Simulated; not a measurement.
# K4P6Na2, r2SCAN: a self-consistent calculation at fixed positions

Program: an electronic-structure code (development build), plane waves with its own PAW datasets. The cell is a known structure type with other elements put in, at an estimated volume, with no exact symmetry. It was generated, and needn't be a real material.

## Input

Lengths are in Å, energies in eV and positions fractional. Keys for the starting density, mixing and convergence are left out.

```yaml
crystal:
  lattice:
    - [-0.03160825, -0.07523723, 6.39308826]
    - [6.39153576, 0.06990578, -0.03171103]
    - [3.28987915, 7.1633355, -3.29695481]
  atoms:
    - { symbol: K, position: [0.795998, 0.402561, 0.632323] }
    - { symbol: K, position: [0.192856, 0.558725, 0.357081] }
    - { symbol: K, position: [0.633696, 0.102934, 0.325199] }
    - { symbol: K, position: [0.315258, 0.879039, 0.690537] }
    - { symbol: P, position: [0.591091, 0.596705, 0.205874] }
    - { symbol: P, position: [0.43606, 0.377633, 0.778018] }
    - { symbol: P, position: [0.899908, 0.778938, 0.77332] }
    - { symbol: P, position: [0.143918, 0.232719, 0.193886] }
    - { symbol: Na, position: [0.248819, 0.98517, 0.987888] }
    - { symbol: Na, position: [0.713355, 0.0114, 0.994595] }
    - { symbol: P, position: [0.750356, 0.506151, 0.01676] }
    - { symbol: P, position: [0.267921, 0.499149, 0.041425] }
kpoints:
  mp_grid: { grid: [3, 3, 3], shift: [0.0, 0.5, 0.5] }
magnetization:
  spin_polarized: false
scf:
  occupations: { method: gaussian, width: 0.2874 }
  lower_state_search: "off"
hamiltonian:
  pseudopotentials: { kind: paw }
  xc: r2scan
basis:
  ecutwfc: 500
```

## Result

- Free energy: -13703.1665 eV per cell, -1141.9305 eV per atom (its zero depends on the PAW datasets)
- Energy extrapolated to zero smearing: -13703.1004 eV per cell
- Valence electrons: 84
- k-points at the start of the run: 14
- Spin: not polarised

Electrons near each atom are the smooth valence density's integral over a sphere (radii in Å: K 1.40, P 1.39, Na 1.40). The spheres may overlap, only waves up to 11 Å⁻¹ are summed, and the values aren't ionic charges.

| Atom | Electrons |
|---|---|
| K 1 | 7.90 |
| K 2 | 7.92 |
| K 3 | 7.94 |
| K 4 | 7.90 |
| P 5 | 4.63 |
| P 6 | 4.35 |
| P 7 | 4.30 |
| P 8 | 4.71 |
| Na 9 | 8.37 |
| Na 10 | 8.43 |
| P 11 | 4.25 |
| P 12 | 4.82 |

Long-wave Fourier components of the smooth valence density, as its integral over the cell times exp(-iG·r), in electrons:

| h k l | d, Å | Re | Im |
|---|---|---|---|
| 0 0 1 | 7.088 | 12.2 | -0.06 |
| 1 0 -1 | 5.879 | -0.82 | -2.72 |
| 0 1 1 | 5.874 | 5.01 | 4.49 |
| 0 1 0 | 5.779 | 1.79 | -1.26 |
| 1 0 0 | 5.776 | -6.82 | -1.55 |
| 1 -1 -1 | 4.541 | -4.68 | 0.67 |
| 1 1 0 | 4.498 | 2.40 | 1.44 |
| 1 -1 -2 | 3.881 | 5.39 | 3.56 |
| 1 0 -2 | 3.843 | -0.50 | 3.49 |
| 0 1 2 | 3.840 | 7.66 | 3.49 |
| 1 1 -1 | 3.800 | -13.4 | -5.66 |
| 1 1 1 | 3.796 | 8.38 | 3.36 |
| 1 -1 0 | 3.769 | -12.9 | -2.03 |
| 0 1 -1 | 3.760 | 16.5 | -1.89 |

This state isn't known to be the ground state.
